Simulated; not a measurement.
# Fe2O2Cl2, a composed functional +U: a self-consistent calculation at fixed positions

Program: an electronic-structure code (development build), plane waves with its own PAW datasets. The cell matches entry 9009191 of the Crystallography Open Database, at 1.043 times its volume per atom.

## Input

Lengths are in Å, energies in eV and positions fractional. Keys for the starting density, mixing and convergence are left out.

```yaml
crystal:
  lattice:
    - [3.80343857, 0.0, 0.0]
    - [0.0, 3.34702594, 0.0]
    - [0.0, 0.0, 7.75901468]
  atoms:
    - { symbol: Fe, position: [0.0, 0.5, 0.097] }
    - { symbol: Fe, position: [0.5, 0.0, 0.903] }
    - { symbol: O, position: [0.0, 0.0, 0.917] }
    - { symbol: O, position: [0.5, 0.5, 0.083] }
    - { symbol: Cl, position: [0.0, 0.0, 0.305] }
    - { symbol: Cl, position: [0.5, 0.5, 0.695] }
kpoints:
  mp_grid: { grid: [5, 5, 3], shift: [0.0, 0.5, 0.5] }
magnetization:
  spin_polarized: false
scf:
  occupations: { method: fermi_dirac, width: 0.0134 }
  lower_state_search: "off"
hamiltonian:
  pseudopotentials: { kind: paw }
  xc:
    exchange: { pbe: { weight: 1.0, kappa: 0.496, mu: 0.106 } }
    correlation: pbe
  hubbard:
    projectors: all-electron-ortho-atomic
    sites: [{ species: Fe, l: d, u_eff: 3.21 }]
basis:
  ecutwfc: 420
```

## Result

- Free energy: -12085.4359 eV per cell, -2014.2393 eV per atom (its zero depends on the PAW datasets)
- Energy extrapolated to zero smearing: -12085.4315 eV per cell
- Valence electrons: 58
- k-points at the start of the run: 18
- Spin: not polarised

Electrons near each atom are the smooth valence density's integral over a sphere (radii in Å: Fe 1.40, O 0.95, Cl 1.28). The spheres may overlap, only waves up to 11 Å⁻¹ are summed, and the values aren't ionic charges.

| Atom | Electrons |
|---|---|
| Fe 1 | 16.05 |
| Fe 2 | 16.05 |
| O 3 | 5.59 |
| O 4 | 5.59 |
| Cl 5 | 6.16 |
| Cl 6 | 6.16 |

Eigenvalues of the Hubbard occupation matrices (for one spin):

- Fe 1 3d: 0.30 0.30 0.71 0.95 0.98
- Fe 2 3d: 0.30 0.30 0.71 0.95 0.98

Long-wave Fourier components of the smooth valence density, as its integral over the cell times exp(-iG·r), in electrons:

| h k l | d, Å | Re | Im |
|---|---|---|---|
| 0 0 1 | 7.759 | 30.2 | 0.00 |
| 0 0 2 | 3.880 | 6.60 | 0.00 |
| 1 0 1 | 3.415 | 0.00 | -16.7 |
| 1 0 -1 | 3.415 | 0.00 | 16.7 |
| 0 1 1 | 3.073 | 0.00 | 10.7 |
| 0 1 -1 | 3.073 | 0.00 | -10.7 |
| 1 0 2 | 2.716 | 0.00 | -9.38 |
| 1 0 -2 | 2.716 | 0.00 | 9.38 |
| 0 0 3 | 2.586 | -0.67 | 0.00 |
| 0 1 2 | 2.534 | 0.00 | 29.0 |
| 0 1 -2 | 2.534 | 0.00 | -29.0 |
| 1 1 0 | 2.513 | -7.53 | 0.00 |
| 1 -1 0 | 2.513 | -7.53 | 0.00 |
| 1 1 1 | 2.390 | -11.2 | 0.00 |

This state isn't known to be the ground state.
